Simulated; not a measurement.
# KO2Al, a composed functional: a self-consistent calculation at fixed positions

Program: an electronic-structure code (development build), plane waves with its own PAW datasets. The cell is a known structure type with other elements put in, at an estimated volume. It was generated, and needn't be a real material.

## Input

Lengths are in Å, energies in eV and positions fractional. Keys for the starting density, mixing and convergence are left out.

```yaml
crystal:
  lattice:
    - [3.11534, 0.0, 0.0]
    - [-1.55767, 2.697975, 0.0]
    - [-1.55767, 0.899325, 6.103365]
  atoms:
    - { symbol: K, position: [0.0, 0.0, 0.0] }
    - { symbol: O, position: [0.2241, 0.7759, 0.6723] }
    - { symbol: O, position: [0.7759, 0.2241, 0.3277] }
    - { symbol: Al, position: [0.5, 0.5, 0.5] }
kpoints:
  mp_grid: { grid: [4, 4, 2], shift: [0, 0, 0] }
magnetization:
  spin_polarized: false
scf:
  occupations: { method: cold, width: 0.0147 }
hamiltonian:
  pseudopotentials: { kind: paw }
  xc: { preset: r2scan0, exx: 0.19 }
basis:
  ecutwfc: 500
```

## Result

The hybrid ran on the mesh above. Its free energy and density were then corrected to a 7×7×3 mesh, by adding the change that an r2SCAN run showed between the two meshes.

- Free energy: -3223.8593 eV per cell, -805.9648 eV per atom (its zero depends on the PAW datasets)
- Valence electrons: 24
- k-points at the start of the run: 14
- Spin: not polarised

Electrons near each atom are the smooth valence density's integral over a sphere (radii in Å: K 1.40, O 0.95, Al 1.40). The spheres may overlap, only waves up to 11 Å⁻¹ are summed, and the values aren't ionic charges.

| Atom | Electrons |
|---|---|
| K 1 | 7.94 |
| O 2 | 5.74 |
| O 3 | 5.74 |
| Al 4 | 2.44 |

Long-wave Fourier components of the smooth valence density, as the integral over the cell of the density times exp(-iG·r), in electrons:

| h k l | d, Å | Re | Im |
|---|---|---|---|
| 0 0 1 | 6.103 | 0.23 | 0.00 |
| 0 0 2 | 3.052 | 0.24 | 0.00 |
| 1 0 0 | 2.669 | 5.70 | 0.00 |
| 1 -1 -1 | 2.669 | 5.70 | 0.00 |
| 0 1 0 | 2.669 | 5.70 | 0.00 |
| 1 0 -1 | 2.588 | -3.31 | 0.00 |
| 1 -1 0 | 2.588 | -3.31 | 0.00 |
| 0 1 1 | 2.588 | -3.31 | 0.00 |
| 1 0 1 | 2.324 | 9.69 | 0.00 |
| 1 -1 -2 | 2.324 | 9.69 | 0.00 |
| 0 1 -1 | 2.324 | 9.69 | 0.00 |
| 0 1 2 | 2.172 | 8.35 | 0.00 |
| 1 0 -2 | 2.172 | 8.35 | 0.00 |
| 1 -1 1 | 2.172 | 8.35 | 0.00 |

This state isn't known to be the ground state.
